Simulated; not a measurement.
# NiSi3P4, r2SCAN: a self-consistent calculation at fixed positions

Program: an electronic-structure code (development build), plane waves with its own PAW datasets. The cell is strained, with displaced atoms. It was generated, and needn't be a real material.

## Input

Lengths are in Å, energies in eV and positions fractional. Keys for the starting density, mixing and convergence are left out.

```yaml
crystal:
  lattice:
    - [-0.031697, 4.9781, -0.012546]
    - [5.110781, -0.031697, 0.062364]
    - [2.476994, 2.485785, -4.886422]
  atoms:
    - { symbol: Ni, position: [0.976641, 0.994191, 0.95705] }
    - { symbol: Si, position: [0.462863, 0.430174, 0.023704] }
    - { symbol: P, position: [0.587759, 0.139832, 0.264375] }
    - { symbol: P, position: [0.874738, 0.885931, 0.720157] }
    - { symbol: P, position: [0.125175, 0.704265, 0.195164] }
    - { symbol: P, position: [0.388409, 0.368093, 0.732842] }
    - { symbol: Si, position: [0.266374, 0.763081, 0.491443] }
    - { symbol: Si, position: [0.739258, 0.205209, 0.531333] }
kpoints:
  mp_grid: { grid: [4, 4, 4], shift: [0.5, 0.0, 0.5] }
magnetization:
  spin_polarized: false
scf:
  occupations: { method: fermi_dirac, width: 0.0417 }
  lower_state_search: "off"
hamiltonian:
  pseudopotentials: { kind: paw }
  xc: r2scan
basis:
  ecutwfc: 500
```

## Result

- Free energy: -10796.5908 eV per cell, -1349.5738 eV per atom (its zero depends on the PAW datasets)
- Energy extrapolated to zero smearing: -10796.5875 eV per cell
- Valence electrons: 50
- k-points at the start of the run: 32
- Spin: not polarised

Electrons near each atom are the smooth valence density's integral over a sphere (radii in Å: Ni 1.38, Si 1.40, P 1.39). The spheres may overlap, only waves up to 11 Å⁻¹ are summed, and the values aren't ionic charges.

| Atom | Electrons |
|---|---|
| Ni 1 | 18.53 |
| Si 2 | 4.10 |
| P 3 | 5.45 |
| P 4 | 5.71 |
| P 5 | 5.00 |
| P 6 | 5.25 |
| Si 7 | 4.08 |
| Si 8 | 4.30 |

Long-wave Fourier components of the smooth valence density, as the integral over the cell of the density times exp(-iG·r), in electrons:

| h k l | d, Å | Re | Im |
|---|---|---|---|
| 0 0 1 | 4.910 | 13.0 | 4.40 |
| 0 1 0 | 4.579 | 16.1 | 0.07 |
| 0 1 1 | 4.487 | 12.6 | 4.36 |
| 1 0 1 | 4.449 | 12.2 | 5.48 |
| 1 0 0 | 4.431 | 12.5 | 1.49 |
| 1 -1 0 | 3.588 | 13.6 | -0.46 |
| 1 1 1 | 3.543 | 11.5 | 6.53 |
| 1 -1 1 | 2.926 | 13.3 | 10.7 |
| 1 1 0 | 2.892 | 16.5 | 9.69 |
| 1 -1 -1 | 2.868 | 16.3 | -8.72 |
| 1 1 2 | 2.855 | 13.7 | 2.67 |
| 0 1 -1 | 2.788 | 10.9 | -2.60 |
| 1 0 2 | 2.741 | 9.75 | 7.24 |
| 1 0 -1 | 2.729 | 13.2 | -2.67 |

This state isn't known to be the ground state. Spin polarisation was switched off, and a magnetic state may lie much lower.
